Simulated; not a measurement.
# LaC4N4, r2SCAN: a self-consistent calculation at fixed positions

Program: an electronic-structure code (development build), plane waves with its own PAW datasets. The system is an isolated atom, molecule or cluster in a periodic box.

## Input

Lengths are in Å, energies in eV and positions fractional. Keys for the starting density, mixing and convergence are left out.

```yaml
crystal:
  lattice:
    - [15.138056, 0.0, 0.0]
    - [0.0, 15.138056, 0.0]
    - [0.0, 0.0, 15.138056]
  atoms:
    - { symbol: La, position: [0.5, 0.5, 0.5], spin: 0.1111 }
    - { symbol: C, position: [0.683418423, 0.5, 0.5], spin: 0.1111 }
    - { symbol: "N", position: [0.760046493, 0.5, 0.5], spin: 0.1111 }
    - { symbol: C, position: [0.5, 0.683418423, 0.5], spin: 0.1111 }
    - { symbol: "N", position: [0.5, 0.760046493, 0.5], spin: 0.1111 }
    - { symbol: C, position: [0.316581577, 0.5, 0.5], spin: 0.1111 }
    - { symbol: "N", position: [0.239953507, 0.5, 0.5], spin: 0.1111 }
    - { symbol: C, position: [0.5, 0.316581577, 0.5], spin: 0.1111 }
    - { symbol: "N", position: [0.5, 0.239953507, 0.5], spin: 0.1111 }
kpoints:
  mp_grid: { grid: [1, 1, 1], shift: [0.0, 0.0, 0.0] }
magnetization:
  spin_polarized: true
scf:
  occupations: { method: fermi_dirac }
hamiltonian:
  pseudopotentials: { kind: paw }
  xc: r2scan
basis:
  ecutwfc: 500
```

## Result

- Free energy: -8802.4280 eV per cell, -978.0476 eV per atom (its zero depends on the PAW datasets)
- Energy extrapolated to zero smearing: -8802.3486 eV per cell
- Valence electrons: 47
- k-points at the start of the run: 1
- Spin: collinear
- Total spin moment of the cell: about 1.0 μB

Electrons near each atom are the smooth valence density's integral over a sphere (radii in Å: La 1.40, C 1.06, N 1.02). The spheres may overlap, only waves up to 11 Å⁻¹ are summed, and the values aren't ionic charges. The spin moments are the program's own, from other spheres that don't overlap.

| Atom | Electrons | Spin moment, μB |
|---|---|---|
| La 1 | 7.92 | 0.02 |
| C 2 | 4.54 | 0.03 |
| N 3 | 5.19 | 0.06 |
| C 4 | 4.54 | 0.03 |
| N 5 | 5.19 | 0.06 |
| C 6 | 4.54 | 0.03 |
| N 7 | 5.19 | 0.06 |
| C 8 | 4.54 | 0.03 |
| N 9 | 5.19 | 0.06 |

Long-wave Fourier components of the smooth valence density, as its integral over the cell times exp(-iG·r), in electrons:

| h k l | d, Å | Re | Im |
|---|---|---|---|
| 0 0 1 | 15.138 | -45.9 | 0.00 |
| 0 1 0 | 15.138 | -30.2 | 0.00 |
| 1 0 0 | 15.138 | -30.2 | 0.00 |
| 0 1 1 | 10.704 | 29.4 | 0.00 |
| 0 1 -1 | 10.704 | 29.4 | 0.00 |
| 1 0 1 | 10.704 | 29.4 | 0.00 |
| 1 0 -1 | 10.704 | 29.4 | 0.00 |
| 1 1 0 | 10.704 | 14.0 | 0.00 |
| 1 -1 0 | 10.704 | 14.0 | 0.00 |
| 1 1 1 | 8.740 | -13.6 | 0.00 |
| 1 1 -1 | 8.740 | -13.6 | 0.00 |
| 1 -1 1 | 8.740 | -13.6 | 0.00 |
| 1 -1 -1 | 8.740 | -13.6 | 0.00 |
| 0 0 2 | 7.569 | 42.8 | 0.00 |

This state isn't known to be the ground state.
